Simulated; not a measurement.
# CH4, PBEsol: a self-consistent calculation at fixed positions

Program: an electronic-structure code (development build), plane waves with its own PAW datasets. The system is an isolated atom, molecule or cluster in a periodic box.

## Input

Lengths are in Å, energies in eV and positions fractional. Keys for the starting density, mixing and convergence are left out.

```yaml
crystal:
  lattice:
    - [9.656185, 0.0, 0.0]
    - [0.0, 9.783887, 0.0]
    - [0.0, 0.0, 9.663893]
  atoms:
    - { symbol: C, position: [0.518341287, 0.491382956, 0.485029843] }
    - { symbol: H, position: [0.422797847, 0.456059813, 0.506876857] }
    - { symbol: H, position: [0.512781839, 0.582720592, 0.422460649] }
    - { symbol: H, position: [0.566825341, 0.512763026, 0.577539351] }
    - { symbol: H, position: [0.577202153, 0.417279408, 0.425740528] }
kpoints:
  mp_grid: { grid: [1, 1, 1], shift: [0.0, 0.0, 0.0] }
magnetization:
  spin_polarized: false
scf:
  occupations: { method: fermi_dirac }
  lower_state_search: "off"
hamiltonian:
  pseudopotentials: { kind: paw }
  xc: pbesol
basis:
  ecutwfc: 420
```

## Result

- Free energy: -310.1479 eV per cell, -62.0296 eV per atom (its zero depends on the PAW datasets)
- Energy extrapolated to zero smearing: -310.1479 eV per cell
- Valence electrons: 8
- k-points at the start of the run: 1
- Spin: not polarised

Electrons near each atom are the smooth valence density's integral over a sphere (radii in Å: C 1.06, H 0.66). The spheres may overlap, only waves up to 11 Å⁻¹ are summed, and the values aren't ionic charges.

| Atom | Electrons |
|---|---|
| C 1 | 4.78 |
| H 2 | 0.98 |
| H 3 | 0.88 |
| H 4 | 0.94 |
| H 5 | 0.87 |

Long-wave Fourier components of the smooth valence density, as its integral over the cell times exp(-iG·r), in electrons:

| h k l | d, Å | Re | Im |
|---|---|---|---|
| 0 1 0 | 9.784 | -7.36 | -0.39 |
| 0 0 1 | 9.664 | -7.31 | -0.75 |
| 1 0 0 | 9.656 | -7.31 | 0.90 |
| 0 1 1 | 6.875 | 6.70 | 1.00 |
| 0 1 -1 | 6.875 | 6.77 | -0.24 |
| 1 1 0 | 6.873 | 6.78 | -0.51 |
| 1 -1 0 | 6.873 | 6.68 | -1.12 |
| 1 0 1 | 6.831 | 6.79 | -0.07 |
| 1 0 -1 | 6.831 | 6.58 | -1.48 |
| 1 1 1 | 5.601 | -6.27 | -0.27 |
| 1 1 -1 | 5.601 | -6.15 | 1.06 |
| 1 -1 1 | 5.601 | -6.22 | 0.50 |
| 1 -1 -1 | 5.601 | -6.05 | 1.50 |
| 0 2 0 | 4.892 | 5.73 | 0.66 |

This state isn't known to be the ground state.
